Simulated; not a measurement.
# GaV4Se8, a composed functional: a self-consistent calculation at fixed positions

Program: an electronic-structure code (development build), plane waves with its own PAW datasets. The cell is strained, with displaced atoms. It was generated, and needn't be a real material.

## Input

Lengths are in Å, energies in eV and positions fractional. Keys for the starting density, mixing and convergence are left out.

```yaml
crystal:
  lattice:
    - [-0.030013, 4.905405, 5.035958]
    - [4.783023, 0.110151, 4.895794]
    - [4.887491, 4.869708, 0.005683]
  atoms:
    - { symbol: Ga, position: [0.013454, 0.022092, 0.990348] }
    - { symbol: V, position: [0.609505, 0.600071, 0.586622] }
    - { symbol: V, position: [0.178622, 0.623694, 0.579249] }
    - { symbol: V, position: [0.585656, 0.581339, 0.23829] }
    - { symbol: V, position: [0.611741, 0.174292, 0.606137] }
    - { symbol: Se, position: [0.330267, 0.385437, 0.390631] }
    - { symbol: Se, position: [0.9003, 0.34164, 0.397743] }
    - { symbol: Se, position: [0.373197, 0.377827, 0.912088] }
    - { symbol: Se, position: [0.341598, 0.901056, 0.382848] }
    - { symbol: Se, position: [0.856651, 0.856726, 0.870865] }
    - { symbol: Se, position: [0.426801, 0.863065, 0.851753] }
    - { symbol: Se, position: [0.844672, 0.868312, 0.402454] }
    - { symbol: Se, position: [0.845409, 0.428139, 0.86627] }
kpoints:
  mp_grid: { grid: [3, 4, 3], shift: [0.0, 0.5, 0.5] }
magnetization:
  spin_polarized: false
scf:
  occupations: { method: cold, width: 0.0127 }
  lower_state_search: "off"
hamiltonian:
  pseudopotentials: { kind: paw }
  xc: { exchange: { slater: 0.25, rpbe: 0.75 }, correlation: pbesol }
basis:
  ecutwfc: 420
```

## Result

- Free energy: -58966.5889 eV per cell, -4535.8915 eV per atom (its zero depends on the PAW datasets)
- Energy extrapolated to zero smearing: -58966.5887 eV per cell
- Valence electrons: 193
- k-points at the start of the run: 18
- Spin: not polarised

Electrons near each atom are the smooth valence density's integral over a sphere (radii in Å: Ga 1.40, V 1.40, Se 1.40). The spheres may overlap, only waves up to 11 Å⁻¹ are summed, and the values aren't ionic charges.

| Atom | Electrons |
|---|---|
| Ga 1 | 12.37 |
| V 2 | 12.81 |
| V 3 | 12.87 |
| V 4 | 12.69 |
| V 5 | 12.63 |
| Se 6 | 15.49 |
| Se 7 | 15.41 |
| Se 8 | 15.08 |
| Se 9 | 15.43 |
| Se 10 | 15.14 |
| Se 11 | 15.19 |
| Se 12 | 15.27 |
| Se 13 | 15.24 |

Long-wave Fourier components of the smooth valence density, as its integral over the cell times exp(-iG·r), in electrons:

| h k l | d, Å | Re | Im |
|---|---|---|---|
| 1 0 0 | 5.712 | -11.7 | 11.2 |
| 1 1 1 | 5.669 | -10.9 | -11.9 |
| 0 0 1 | 5.660 | -20.8 | 12.1 |
| 0 1 0 | 5.500 | -12.6 | 11.6 |
| 1 1 0 | 4.960 | 11.7 | -1.99 |
| 0 1 1 | 4.848 | 9.65 | -0.01 |
| 1 0 1 | 4.830 | 3.19 | -0.29 |
| 1 0 -1 | 3.516 | 16.3 | 3.29 |
| 2 1 1 | 3.514 | 13.8 | -1.07 |
| 1 1 2 | 3.450 | 16.7 | 2.30 |
| 1 2 1 | 3.420 | 13.3 | -3.07 |
| 0 1 -1 | 3.410 | 14.7 | -3.66 |
| 1 -1 0 | 3.395 | 13.9 | 4.10 |
| 2 1 0 | 3.022 | 15.2 | 7.34 |

This state isn't known to be the ground state.
